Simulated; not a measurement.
# Pt3S4Rb2, HSE06: a self-consistent calculation at fixed positions

Program: an electronic-structure code (development build), plane waves with its own PAW datasets. The cell is a known structure type with other elements put in, at an estimated volume. It was generated, and needn't be a real material.

## Input

Lengths are in Å, energies in eV and positions fractional. Keys for the starting density, mixing and convergence are left out.

```yaml
crystal:
  lattice:
    - [-5.391995, 0.0, 3.172638]
    - [5.391995, 0.0, 3.172638]
    - [0.0, 6.752406, 3.172638]
  atoms:
    - { symbol: Pt, position: [0.0, 0.0, 0.0] }
    - { symbol: S, position: [0.719, 0.049, 0.232] }
    - { symbol: S, position: [0.281, 0.951, 0.768] }
    - { symbol: S, position: [0.951, 0.281, 0.768] }
    - { symbol: S, position: [0.049, 0.719, 0.232] }
    - { symbol: Pt, position: [0.0, 0.5, 0.0] }
    - { symbol: Pt, position: [0.5, 0.0, 0.0] }
    - { symbol: Rb, position: [0.658, 0.658, 0.684] }
    - { symbol: Rb, position: [0.342, 0.342, 0.316] }
kpoints:
  mp_grid: { grid: [2, 2, 2], shift: [0, 0, 0] }
magnetization:
  spin_polarized: false
scf:
  occupations: { method: fermi_dirac }
hamiltonian:
  pseudopotentials: { kind: paw }
  xc: hse06
basis:
  ecutwfc: 420
```

## Result

The hybrid ran on the mesh above. Its free energy and density were then corrected to a 4×4×3 mesh, by adding the change that a PBE run showed between the two meshes.

- Free energy: -47732.8926 eV per cell, -5303.6547 eV per atom (its zero depends on the PAW datasets)
- Valence electrons: 96
- k-points at the start of the run: 5
- Spin: not polarised

Electrons near each atom are the smooth valence density's integral over a sphere (radii in Å: Pt 1.40, S 1.32, Rb 1.40). The spheres may overlap, only waves up to 11 Å⁻¹ are summed, and the values aren't ionic charges.

| Atom | Electrons |
|---|---|
| Pt 1 | 17.18 |
| S 2 | 5.46 |
| S 3 | 5.46 |
| S 4 | 5.46 |
| S 5 | 5.46 |
| Pt 6 | 17.08 |
| Pt 7 | 17.08 |
| Rb 8 | 7.45 |
| Rb 9 | 7.45 |

Long-wave Fourier components of the smooth valence density, as its integral over the cell times exp(-iG·r), in electrons:

| h k l | d, Å | Re | Im |
|---|---|---|---|
| 0 0 1 | 6.752 | 44.9 | 0.00 |
| 1 -1 0 | 5.392 | -10.9 | 0.00 |
| 1 0 0 | 5.069 | 14.6 | 0.00 |
| 1 0 1 | 5.069 | 14.6 | 0.00 |
| 0 1 0 | 5.069 | 14.6 | 0.00 |
| 0 1 1 | 5.069 | 14.6 | 0.00 |
| 1 -1 1 | 4.213 | -19.1 | 0.00 |
| 1 -1 -1 | 4.213 | -19.1 | 0.00 |
| 0 1 2 | 3.476 | 18.0 | 0.00 |
| 0 1 -1 | 3.476 | 18.0 | 0.00 |
| 1 0 -1 | 3.476 | 18.0 | 0.00 |
| 1 0 2 | 3.476 | 18.0 | 0.00 |
| 0 0 2 | 3.376 | 17.4 | 0.00 |
| 1 1 1 | 3.173 | 8.75 | 0.00 |

This state isn't known to be the ground state.
